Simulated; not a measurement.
# Na2As4In2Rb4, a composed functional: a self-consistent calculation at fixed positions

Program: an electronic-structure code (development build), plane waves with its own PAW datasets. The cell is a known structure type with other elements put in, at an estimated volume, with no exact symmetry. It was generated, and needn't be a real material.

## Input

Lengths are in Å, energies in eV and positions fractional. Keys for the starting density, mixing and convergence are left out.

```yaml
crystal:
  lattice:
    - [-0.08147728, -0.01878795, 6.89192009]
    - [6.87822293, 0.00661368, -0.08133318]
    - [3.48731702, 7.80601458, -3.5077996]
  atoms:
    - { symbol: Na, position: [0.257344, 0.96657, 0.018181] }
    - { symbol: Na, position: [0.750968, 0.002311, 0.991261] }
    - { symbol: As, position: [0.599277, 0.629751, 0.191875] }
    - { symbol: As, position: [0.388474, 0.382556, 0.789505] }
    - { symbol: As, position: [0.897328, 0.831006, 0.790974] }
    - { symbol: As, position: [0.085588, 0.18537, 0.196082] }
    - { symbol: In, position: [0.765364, 0.512154, 0.000398] }
    - { symbol: In, position: [0.269506, 0.510344, 0.004894] }
    - { symbol: Rb, position: [0.829204, 0.416138, 0.646154] }
    - { symbol: Rb, position: [0.175154, 0.582954, 0.360549] }
    - { symbol: Rb, position: [0.685409, 0.063222, 0.353818] }
    - { symbol: Rb, position: [0.341644, 0.925796, 0.655708] }
kpoints:
  mp_grid: { grid: [3, 3, 3], shift: [0.5, 0.0, 0.5] }
magnetization:
  spin_polarized: false
scf:
  occupations: { method: cold, width: 0.2711 }
  lower_state_search: "off"
hamiltonian:
  pseudopotentials: { kind: paw }
  xc: { exchange: { rpbe: 0.34, pbe: 0.66 }, correlation: pbesol }
basis:
  ecutwfc: 420
```

## Result

- Free energy: -46767.8128 eV per cell, -3897.3177 eV per atom (its zero depends on the PAW datasets)
- Energy extrapolated to zero smearing: -46767.8128 eV per cell
- Valence electrons: 140
- k-points at the start of the run: 14
- Spin: not polarised

Electrons near each atom are the smooth valence density's integral over a sphere (radii in Å: Na 1.40, As 1.40, In 1.40, Rb 1.40). The spheres may overlap, only waves up to 11 Å⁻¹ are summed, and the values aren't ionic charges.

| Atom | Electrons |
|---|---|
| Na 1 | 8.33 |
| Na 2 | 8.33 |
| As 3 | 14.08 |
| As 4 | 13.97 |
| As 5 | 14.02 |
| As 6 | 14.01 |
| In 7 | 11.44 |
| In 8 | 11.43 |
| Rb 9 | 7.48 |
| Rb 10 | 7.48 |
| Rb 11 | 7.48 |
| Rb 12 | 7.48 |

Long-wave Fourier components of the smooth valence density, as its integral over the cell times exp(-iG·r), in electrons:

| h k l | d, Å | Re | Im |
|---|---|---|---|
| 0 0 1 | 7.793 | 38.6 | 0.49 |
| 1 0 -1 | 6.315 | -0.82 | 1.15 |
| 0 1 1 | 6.296 | -12.7 | 3.19 |
| 1 0 0 | 6.290 | 0.45 | 0.90 |
| 0 1 0 | 6.287 | -13.0 | 3.66 |
| 1 -1 -1 | 4.926 | -0.34 | -0.16 |
| 1 1 0 | 4.811 | 1.27 | 0.09 |
| 1 -1 -2 | 4.174 | -27.6 | -0.16 |
| 1 0 -2 | 4.159 | 0.69 | -0.87 |
| 1 -1 0 | 4.154 | 24.6 | 5.56 |
| 0 1 2 | 4.149 | -3.08 | 3.90 |
| 0 1 -1 | 4.142 | -2.07 | 2.64 |
| 1 0 1 | 4.138 | -0.59 | -0.59 |
| 1 1 -1 | 4.098 | 30.1 | -1.84 |

This state isn't known to be the ground state.
